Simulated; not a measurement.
# Pd5DyLi4Pb2Cd2, r2SCAN: a self-consistent calculation at fixed positions

Program: an electronic-structure code (development build), plane waves with its own PAW datasets. The cell is a stack of two films. It was generated, and needn't be a real material.

## Input

Lengths are in Å, energies in eV and positions fractional. Keys for the starting density, mixing and convergence are left out.

```yaml
crystal:
  lattice:
    - [5.13575, 0.0396, 0.064536]
    - [2.602169, 4.380816, 0.075476]
    - [0.161459, 0.124822, 12.641776]
  atoms:
    - { symbol: Pd, position: [0.52517, 0.814828, 0.262809] }
    - { symbol: Pd, position: [0.783511, 0.224384, 0.283273] }
    - { symbol: Dy, position: [0.112373, 0.521153, 0.278898] }
    - { symbol: Pd, position: [0.681298, 0.026752, 0.086032] }
    - { symbol: Pd, position: [0.601664, 0.556998, 0.09391] }
    - { symbol: Pd, position: [0.167403, 0.022444, 0.092042] }
    - { symbol: Li, position: [0.651356, 0.539909, 0.662254] }
    - { symbol: Li, position: [0.985826, 0.874108, 0.949549] }
    - { symbol: Pb, position: [0.330795, 0.202317, 0.58429] }
    - { symbol: Pb, position: [0.694258, 0.521675, 0.861609] }
    - { symbol: Cd, position: [0.969617, 0.864237, 0.523639] }
    - { symbol: Cd, position: [0.323684, 0.175717, 0.808454] }
    - { symbol: Li, position: [0.647643, 0.545695, 0.445807] }
    - { symbol: Li, position: [0.966582, 0.874031, 0.718644] }
kpoints:
  mp_grid: { grid: [4, 4, 2], shift: [0.0, 0.5, 0.0] }
magnetization:
  spin_polarized: false
scf:
  occupations: { method: cold, width: 0.102 }
hamiltonian:
  pseudopotentials: { kind: paw }
  xc: r2scan
basis:
  ecutwfc: 500
```

## Result

- Free energy: -86741.6595 eV per cell, -6195.8328 eV per atom (its zero depends on the PAW datasets)
- Energy extrapolated to zero smearing: -86741.6397 eV per cell
- Valence electrons: 190
- k-points at the start of the run: 16
- Spin: not polarised

Electrons near each atom are the smooth valence density's integral over a sphere (radii in Å: Pd 1.40, Dy 1.40, Li 1.40, Pb 1.40, Cd 1.40). The spheres may overlap, only waves up to 11 Å⁻¹ are summed, and the values aren't ionic charges.

| Atom | Electrons |
|---|---|
| Pd 1 | 17.52 |
| Pd 2 | 17.35 |
| Dy 3 | 17.83 |
| Pd 4 | 17.47 |
| Pd 5 | 17.62 |
| Pd 6 | 17.57 |
| Li 7 | 2.66 |
| Li 8 | 3.06 |
| Pb 9 | 12.11 |
| Pb 10 | 12.12 |
| Cd 11 | 18.75 |
| Cd 12 | 18.75 |
| Li 13 | 2.72 |
| Li 14 | 2.61 |

Long-wave Fourier components of the smooth valence density, as its integral over the cell times exp(-iG·r), in electrons:

| h k l | d, Å | Re | Im |
|---|---|---|---|
| 0 0 1 | 12.637 | 18.6 | -38.7 |
| 0 0 2 | 6.319 | -18.6 | -20.6 |
| 1 1 0 | 4.454 | -5.92 | -7.60 |
| 1 0 0 | 4.395 | -8.03 | 9.23 |
| 0 1 0 | 4.360 | 17.7 | -4.65 |
| 1 1 1 | 4.243 | -2.22 | -44.7 |
| 0 0 3 | 4.212 | -19.7 | 8.96 |
| 1 0 1 | 4.166 | -3.17 | 7.33 |
| 1 1 -1 | 4.159 | 8.38 | -10.9 |
| 0 1 1 | 4.147 | 16.9 | -3.18 |
| 1 0 -1 | 4.136 | -42.4 | 11.2 |
| 0 1 -1 | 4.097 | -12.6 | -8.42 |
| 1 1 2 | 3.696 | 22.6 | 2.96 |
| 1 0 2 | 3.628 | 13.5 | 10.5 |

This state isn't known to be the ground state.
